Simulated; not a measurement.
# CsOsF3, B3LYP: a self-consistent calculation at fixed positions

Program: an electronic-structure code (development build), plane waves with its own PAW datasets. The cell is a known structure type with other elements put in, at an estimated volume. It was generated, and needn't be a real material.

## Input

Lengths are in Å, energies in eV and positions fractional. Keys for the starting density, mixing and convergence are left out.

```yaml
crystal:
  lattice:
    - [4.33301, 0.0, 0.0]
    - [0.0, 4.33301, 0.0]
    - [0.0, 0.0, 4.33301]
  atoms:
    - { symbol: Cs, position: [0.0, 0.0, 0.0], spin: 0.0 }
    - { symbol: Os, position: [0.5, 0.5, 0.5], spin: 2.0 }
    - { symbol: F, position: [0.0, 0.5, 0.5], spin: 0.0 }
    - { symbol: F, position: [0.5, 0.0, 0.5], spin: 0.0 }
    - { symbol: F, position: [0.5, 0.5, 0.0], spin: 0.0 }
kpoints:
  mp_grid: { grid: [3, 3, 3], shift: [0, 0, 0] }
magnetization:
  spin_polarized: true
scf:
  occupations: { method: gaussian, width: 0.0104 }
hamiltonian:
  pseudopotentials: { kind: paw }
  xc: b3lyp
basis:
  ecutwfc: 420
```

## Result

The hybrid ran on the mesh above. Its free energy and density were then corrected to a 4×4×4 mesh, by adding the change that a BLYP run showed between the two meshes.

- Free energy: -19516.1356 eV per cell, -3903.2271 eV per atom (its zero depends on the PAW datasets)
- Valence electrons: 46
- k-points at the start of the run: 4
- Spin: collinear, with every site's spin moment under 0.01 μB

Electrons near each atom are the smooth valence density's integral over a sphere (radii in Å: Cs 1.40, Os 1.40, F 0.96). The spheres may overlap, only waves up to 11 Å⁻¹ are summed, and the values aren't ionic charges.

| Atom | Electrons |
|---|---|
| Cs 1 | 6.72 |
| Os 2 | 14.55 |
| F 3 | 6.75 |
| F 4 | 6.75 |
| F 5 | 6.75 |

Long-wave Fourier components of the smooth valence density, as its integral over the cell times exp(-iG·r), in electrons:

| h k l | d, Å | Re | Im |
|---|---|---|---|
| 0 0 1 | 4.333 | -13.0 | 0.00 |
| 0 1 0 | 4.333 | -13.0 | 0.00 |
| 1 0 0 | 4.333 | -13.0 | 0.00 |
| 0 1 1 | 3.064 | 6.81 | 0.00 |
| 0 1 -1 | 3.064 | 6.81 | 0.00 |
| 1 0 1 | 3.064 | 6.81 | 0.00 |
| 1 0 -1 | 3.064 | 6.81 | 0.00 |
| 1 1 0 | 3.064 | 6.81 | 0.00 |
| 1 -1 0 | 3.064 | 6.81 | 0.00 |
| 1 1 1 | 2.502 | 9.14 | 0.00 |
| 1 1 -1 | 2.502 | 9.14 | 0.00 |
| 1 -1 1 | 2.502 | 9.14 | 0.00 |
| 1 -1 -1 | 2.502 | 9.14 | 0.00 |
| 0 0 2 | 2.167 | 19.9 | 0.00 |

This state isn't known to be the ground state.
